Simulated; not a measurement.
# Mg2Zr4O8Zn, a composed functional: a self-consistent calculation at fixed positions

Program: an electronic-structure code (development build), plane waves with its own PAW datasets. The cell is a crystal's, with a point defect. It was generated, and needn't be a real material.

## Input

Lengths are in Å, energies in eV and positions fractional. Keys for the starting density, mixing and convergence are left out.

```yaml
crystal:
  lattice:
    - [-0.155835, 5.987701, -0.076264]
    - [6.095748, -0.155835, 0.019146]
    - [2.954437, 2.977748, -5.002163]
  atoms:
    - { symbol: Mg, position: [0.018184, 0.018471, 0.978001] }
    - { symbol: Mg, position: [0.732832, 0.246754, 0.503164] }
    - { symbol: Zr, position: [0.881916, 0.621265, 0.755057] }
    - { symbol: Zr, position: [0.389285, 0.631089, 0.252518] }
    - { symbol: Zr, position: [0.41779, 0.622954, 0.728925] }
    - { symbol: Zr, position: [0.378926, 0.119126, 0.252674] }
    - { symbol: O, position: [0.61705, 0.365284, 0.265664] }
    - { symbol: O, position: [0.148643, 0.375109, 0.737692] }
    - { symbol: O, position: [0.143646, 0.396016, 0.256829] }
    - { symbol: O, position: [0.126652, 0.887251, 0.7458] }
    - { symbol: O, position: [0.107058, 0.856546, 0.26311] }
    - { symbol: O, position: [0.613732, 0.38331, 0.754405] }
    - { symbol: O, position: [0.616896, 0.865178, 0.260522] }
    - { symbol: O, position: [0.576755, 0.877364, 0.777409] }
    - { symbol: Zn, position: [0.880008, 0.594917, 0.164492] }
kpoints:
  mp_grid: { grid: [4, 4, 4], shift: [0.0, 0.5, 0.0] }
magnetization:
  spin_polarized: false
scf:
  occupations: { method: fermi_dirac }
  lower_state_search: "off"
hamiltonian:
  pseudopotentials: { kind: paw }
  xc:
    exchange: { pbe: { weight: 1.0, kappa: 0.894, mu: 0.2678 } }
    correlation: pbe
total_charge: 1
basis:
  ecutwfc: 420
```

## Result

- Free energy: -28658.7543 eV per cell, -1910.5836 eV per atom (its zero depends on the PAW datasets)
- Energy extrapolated to zero smearing: -28658.6489 eV per cell
- Valence electrons: 127
- k-points at the start of the run: 32
- Spin: not polarised

Electrons near each atom are the smooth valence density's integral over a sphere (radii in Å: Mg 1.40, Zr 1.40, O 0.95, Zn 1.40). The spheres may overlap, only waves up to 11 Å⁻¹ are summed, and the values aren't ionic charges.

| Atom | Electrons |
|---|---|
| Mg 1 | 10.06 |
| Mg 2 | 10.13 |
| Zr 3 | 10.32 |
| Zr 4 | 10.55 |
| Zr 5 | 10.55 |
| Zr 6 | 10.22 |
| O 7 | 5.94 |
| O 8 | 5.75 |
| O 9 | 5.76 |
| O 10 | 5.74 |
| O 11 | 5.69 |
| O 12 | 5.82 |
| O 13 | 5.81 |
| O 14 | 5.74 |
| Zn 15 | 12.51 |

Long-wave Fourier components of the smooth valence density, as its integral over the cell times exp(-iG·r), in electrons:

| h k l | d, Å | Re | Im |
|---|---|---|---|
| 0 1 0 | 5.205 | -13.3 | 10.3 |
| 1 0 1 | 5.182 | 7.68 | 1.67 |
| 0 1 1 | 5.181 | -0.26 | 6.78 |
| 1 0 0 | 5.069 | -1.75 | 1.66 |
| 0 0 1 | 4.972 | 2.97 | -7.47 |
| 1 -1 0 | 4.381 | -0.41 | -11.1 |
| 1 1 1 | 4.161 | -4.02 | 5.65 |
| 1 -1 1 | 3.324 | 6.46 | 0.15 |
| 1 -1 -1 | 3.252 | 19.9 | -8.17 |
| 1 1 2 | 3.213 | 17.4 | 8.04 |
| 1 1 0 | 3.170 | 5.67 | -3.22 |
| 0 2 1 | 3.045 | 9.01 | -4.54 |
| 2 0 1 | 2.990 | 21.8 | 7.93 |
| 1 0 2 | 2.930 | 16.9 | 7.83 |

This state isn't known to be the ground state.
